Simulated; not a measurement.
# Cu3Pt, PBE: a self-consistent calculation at fixed positions

Program: an electronic-structure code (development build), plane waves with its own PAW datasets. The cell is a known structure type with other elements put in, then strained and with its atoms displaced. It was generated, and needn't be a real material.

## Input

Lengths are in Å, energies in eV and positions fractional. Keys for the starting density, mixing and convergence are left out.

```yaml
crystal:
  lattice:
    - [3.584332, -0.057466, -0.026579]
    - [-0.057466, 3.448286, 0.067153]
    - [-0.026579, 0.067153, 3.345008]
  atoms:
    - { symbol: Cu, position: [0.053623, 0.544369, 0.53182] }
    - { symbol: Cu, position: [0.46794, 0.025061, 0.419843] }
    - { symbol: Cu, position: [0.400844, 0.488329, 0.997407] }
    - { symbol: Pt, position: [0.980395, 0.939835, 0.009789] }
kpoints:
  mp_grid: { grid: [5, 5, 5], shift: [0.5, 0.0, 0.0] }
magnetization:
  spin_polarized: false
scf:
  occupations: { method: fermi_dirac }
  lower_state_search: "off"
hamiltonian:
  pseudopotentials: { kind: paw }
  xc: pbe
basis:
  ecutwfc: 420
```

## Result

- Free energy: -32393.5192 eV per cell, -8098.3798 eV per atom (its zero depends on the PAW datasets)
- Energy extrapolated to zero smearing: -32393.4957 eV per cell
- Valence electrons: 75
- k-points at the start of the run: 63
- Spin: not polarised

Electrons near each atom are the smooth valence density's integral over a sphere (radii in Å: Cu 1.40, Pt 1.40). The spheres may overlap, only waves up to 11 Å⁻¹ are summed, and the values aren't ionic charges.

| Atom | Electrons |
|---|---|
| Cu 1 | 20.31 |
| Cu 2 | 19.81 |
| Cu 3 | 20.18 |
| Pt 4 | 17.94 |

Long-wave Fourier components of the smooth valence density, as its integral over the cell times exp(-iG·r), in electrons:

| h k l | d, Å | Re | Im |
|---|---|---|---|
| 1 0 0 | 3.583 | -0.82 | -15.9 |
| 0 1 0 | 3.445 | -3.65 | 5.21 |
| 0 0 1 | 3.343 | -1.15 | -4.84 |
| 1 -1 0 | 2.524 | -5.70 | 0.76 |
| 1 0 -1 | 2.462 | -2.66 | -8.02 |
| 0 1 1 | 2.447 | -5.47 | -8.96 |
| 1 1 0 | 2.444 | -6.11 | 19.5 |
| 1 0 1 | 2.427 | -3.15 | 7.86 |
| 0 1 -1 | 2.353 | -2.64 | 9.63 |
| 1 -1 -1 | 2.053 | 39.4 | 4.57 |
| 1 1 1 | 1.990 | 31.6 | 7.73 |
| 1 -1 1 | 1.978 | 33.6 | 9.75 |
| 1 1 -1 | 1.956 | 34.0 | 0.82 |
| 2 0 0 | 1.791 | 25.8 | 8.62 |

This state isn't known to be the ground state.
